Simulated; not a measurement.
# F6Ti2B2, a composed functional: a self-consistent calculation at fixed positions

Program: an electronic-structure code (development build), plane waves with its own PAW datasets. The cell is a known structure type with other elements put in, then strained and with its atoms displaced. It was generated, and needn't be a real material.

## Input

Lengths are in Å, energies in eV and positions fractional. Keys for the starting density, mixing and convergence are left out.

```yaml
crystal:
  lattice:
    - [2.318161, 4.464273, -0.118311]
    - [-2.406615, 4.515342, -0.091335]
    - [0.000714, -3.122293, 5.430146]
  atoms:
    - { symbol: F, position: [0.967217, 0.239496, 0.757412] }
    - { symbol: F, position: [0.540749, 0.935122, 0.739995] }
    - { symbol: F, position: [0.23571, 0.566512, 0.754161] }
    - { symbol: F, position: [0.062157, 0.748427, 0.257361] }
    - { symbol: F, position: [0.444043, 0.041888, 0.24237] }
    - { symbol: F, position: [0.746532, 0.475991, 0.269775] }
    - { symbol: Ti, position: [0.000704, 0.993659, 0.997727] }
    - { symbol: Ti, position: [0.516991, 0.493986, 0.498882] }
    - { symbol: B, position: [0.226129, 0.270917, 0.748666] }
    - { symbol: B, position: [0.750372, 0.729292, 0.247386] }
kpoints:
  mp_grid: { grid: [5, 5, 4], shift: [0.5, 0.5, 0.5] }
magnetization:
  spin_polarized: false
scf:
  occupations: { method: fermi_dirac, width: 0.0262 }
  lower_state_search: "off"
hamiltonian:
  pseudopotentials: { kind: paw }
  xc:
    exchange: { pbe: { weight: 1.0, kappa: 1.061, mu: 0.12 } }
    correlation: lda
basis:
  ecutwfc: 420
```

## Result

- Free energy: -10139.6085 eV per cell, -1013.9609 eV per atom (its zero depends on the PAW datasets)
- Energy extrapolated to zero smearing: -10139.5872 eV per cell
- Valence electrons: 72
- k-points at the start of the run: 50
- Spin: not polarised

Electrons near each atom are the smooth valence density's integral over a sphere (radii in Å: F 0.96, Ti 1.40, B 1.15). The spheres may overlap, only waves up to 11 Å⁻¹ are summed, and the values aren't ionic charges.

| Atom | Electrons |
|---|---|
| F 1 | 6.84 |
| F 2 | 6.79 |
| F 3 | 6.79 |
| F 4 | 6.76 |
| F 5 | 6.82 |
| F 6 | 6.87 |
| Ti 7 | 10.93 |
| Ti 8 | 10.96 |
| B 9 | 4.03 |
| B 10 | 4.32 |

Long-wave Fourier components of the smooth valence density, as its integral over the cell times exp(-iG·r), in electrons:

| h k l | d, Å | Re | Im |
|---|---|---|---|
| 0 0 1 | 5.356 | -0.65 | 0.14 |
| 1 1 -1 | 4.374 | 0.00 | 1.00 |
| 0 1 0 | 4.067 | -0.38 | 2.32 |
| 1 0 0 | 3.982 | 0.78 | -0.63 |
| 1 1 0 | 3.839 | 8.84 | -2.41 |
| 0 1 -1 | 3.752 | 9.59 | -0.57 |
| 1 0 -1 | 3.732 | 8.99 | -2.96 |
| 1 1 -2 | 3.066 | 21.0 | -0.95 |
| 0 1 1 | 2.891 | 21.0 | 0.76 |
| 1 0 1 | 2.839 | 20.4 | -0.52 |
| 0 0 2 | 2.678 | -17.9 | 1.49 |
| 1 0 -2 | 2.580 | 0.41 | 0.17 |
| 0 1 -2 | 2.570 | -0.37 | 0.25 |
| 1 1 1 | 2.555 | 0.03 | 1.35 |

This state isn't known to be the ground state.
